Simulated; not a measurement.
# CoV2O6PtNb3, PBE: a self-consistent calculation at fixed positions

Program: an electronic-structure code (development build), plane waves with its own PAW datasets. The cell is a stack of two films. It was generated, and needn't be a real material.

## Input

Lengths are in Å, energies in eV and positions fractional. Keys for the starting density, mixing and convergence are left out.

```yaml
crystal:
  lattice:
    - [4.707328, -0.182866, -0.081075]
    - [-0.503173, -3.528804, 0.073321]
    - [-0.186712, -0.175654, 10.52174]
  atoms:
    - { symbol: Co, position: [0.83771, 0.54634, 0.299379] }
    - { symbol: V, position: [0.266324, 0.244407, 0.098644] }
    - { symbol: V, position: [0.414923, 0.868705, 0.491782] }
    - { symbol: O, position: [0.072747, 0.21007, 0.227584] }
    - { symbol: O, position: [0.612441, 0.898167, 0.360991] }
    - { symbol: O, position: [0.631186, 0.428716, 0.133063] }
    - { symbol: O, position: [0.064263, 0.642255, 0.455256] }
    - { symbol: O, position: [0.471318, 0.348673, 0.560738] }
    - { symbol: O, position: [0.267141, 0.709786, 0.052973] }
    - { symbol: Pt, position: [0.080226, 0.669725, 0.718922] }
    - { symbol: Nb, position: [0.538417, 0.059923, 0.715626] }
    - { symbol: Nb, position: [0.549077, 0.595407, 0.903011] }
    - { symbol: Nb, position: [0.056434, 0.172281, 0.88476] }
kpoints:
  mp_grid: { grid: [4, 5, 2], shift: [0.5, 0.0, 0.5] }
magnetization:
  spin_polarized: false
scf:
  occupations: { method: gaussian, width: 0.1214 }
  lower_state_search: "off"
hamiltonian:
  pseudopotentials: { kind: paw }
  xc: pbe
basis:
  ecutwfc: 420
```

## Result

- Free energy: -40531.8067 eV per cell, -3117.8313 eV per atom (its zero depends on the PAW datasets)
- Energy extrapolated to zero smearing: -40531.7644 eV per cell
- Valence electrons: 136
- k-points at the start of the run: 20
- Spin: not polarised

Electrons near each atom are the smooth valence density's integral over a sphere (radii in Å: Co 1.39, V 1.40, O 0.95, Pt 1.40, Nb 1.40). The spheres may overlap, only waves up to 11 Å⁻¹ are summed, and the values aren't ionic charges.

| Atom | Electrons |
|---|---|
| Co 1 | 16.95 |
| V 2 | 14.52 |
| V 3 | 13.80 |
| O 4 | 5.74 |
| O 5 | 5.72 |
| O 6 | 5.63 |
| O 7 | 5.61 |
| O 8 | 5.79 |
| O 9 | 5.81 |
| Pt 10 | 17.25 |
| Nb 11 | 11.91 |
| Nb 12 | 11.64 |
| Nb 13 | 11.76 |

Long-wave Fourier components of the smooth valence density, as its integral over the cell times exp(-iG·r), in electrons:

| h k l | d, Å | Re | Im |
|---|---|---|---|
| 0 0 1 | 10.512 | 1.34 | 4.32 |
| 0 0 2 | 5.256 | -10.5 | 3.74 |
| 1 0 0 | 4.684 | -3.09 | -11.6 |
| 1 0 -1 | 4.328 | -7.09 | -3.75 |
| 1 0 1 | 4.231 | 16.4 | -12.3 |
| 1 0 -2 | 3.551 | -3.33 | -25.5 |
| 0 1 0 | 3.544 | -14.1 | 7.29 |
| 0 0 3 | 3.504 | -0.46 | -8.75 |
| 1 0 2 | 3.445 | -39.6 | -9.39 |
| 0 1 1 | 3.396 | -12.5 | -6.73 |
| 0 1 -1 | 3.322 | 1.02 | -28.2 |
| 0 1 2 | 2.989 | -6.34 | 0.62 |
| 1 -1 0 | 2.976 | -8.80 | -11.1 |
| 1 -1 -1 | 2.901 | 30.9 | 16.5 |

This state isn't known to be the ground state.
